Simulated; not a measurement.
# WC, a composed functional: a self-consistent calculation at fixed positions

Program: an electronic-structure code (development build), plane waves with its own PAW datasets. The cell matches entry 2100651 of the Crystallography Open Database, at 1.031 times its volume per atom.

## Input

Lengths are in Å, energies in eV and positions fractional. Keys for the starting density, mixing and convergence are left out.

```yaml
crystal:
  lattice:
    - [2.93369109, 0.0, 0.0]
    - [-1.46684554, 2.54064963, 0.0]
    - [0.0, 0.0, 2.85730761]
  atoms:
    - { symbol: W, position: [0.0, 0.0, 0.0] }
    - { symbol: C, position: [0.6667, 0.3333, 0.5] }
kpoints:
  mp_grid: { grid: [7, 7, 6], shift: [0.0, 0.0, 0.0] }
magnetization:
  spin_polarized: false
scf:
  occupations: { method: fermi_dirac, width: 0.0485 }
  lower_state_search: "off"
hamiltonian:
  pseudopotentials: { kind: paw }
  xc:
    exchange: { pbe: { weight: 1.0, kappa: 1.067, mu: 0.2685 } }
    correlation: lda
basis:
  ecutwfc: 420
```

## Result

- Free energy: -10808.1327 eV per cell, -5404.0664 eV per atom (its zero depends on the PAW datasets)
- Energy extrapolated to zero smearing: -10808.1307 eV per cell
- Valence electrons: 18
- k-points at the start of the run: 64
- Spin: not polarised

Electrons near each atom are the smooth valence density's integral over a sphere (radii in Å: W 1.40, C 1.06). The spheres may overlap, only waves up to 11 Å⁻¹ are summed, and the values aren't ionic charges.

| Atom | Electrons |
|---|---|
| W 1 | 12.87 |
| C 2 | 4.11 |

Long-wave Fourier components of the smooth valence density, as its integral over the cell times exp(-iG·r), in electrons:

| h k l | d, Å | Re | Im |
|---|---|---|---|
| 0 0 1 | 2.857 | 4.64 | 0.00 |
| 1 -1 0 | 2.541 | 4.91 | -1.69 |
| 0 1 0 | 2.541 | 4.91 | -1.69 |
| 1 0 0 | 2.541 | 4.91 | 1.69 |
| 1 -1 1 | 1.899 | 4.04 | 0.99 |
| 1 -1 -1 | 1.899 | 4.04 | 0.99 |
| 0 1 1 | 1.899 | 4.04 | 0.99 |
| 0 1 -1 | 1.899 | 4.04 | 0.99 |
| 1 0 1 | 1.899 | 4.04 | -0.99 |
| 1 0 -1 | 1.899 | 4.04 | -0.99 |
| 1 -2 0 | 1.467 | 2.15 | 0.00 |
| 2 -1 0 | 1.467 | 2.15 | 0.00 |
| 1 1 0 | 1.467 | 2.15 | 0.00 |
| 0 0 2 | 1.429 | 1.95 | 0.00 |

This state isn't known to be the ground state.
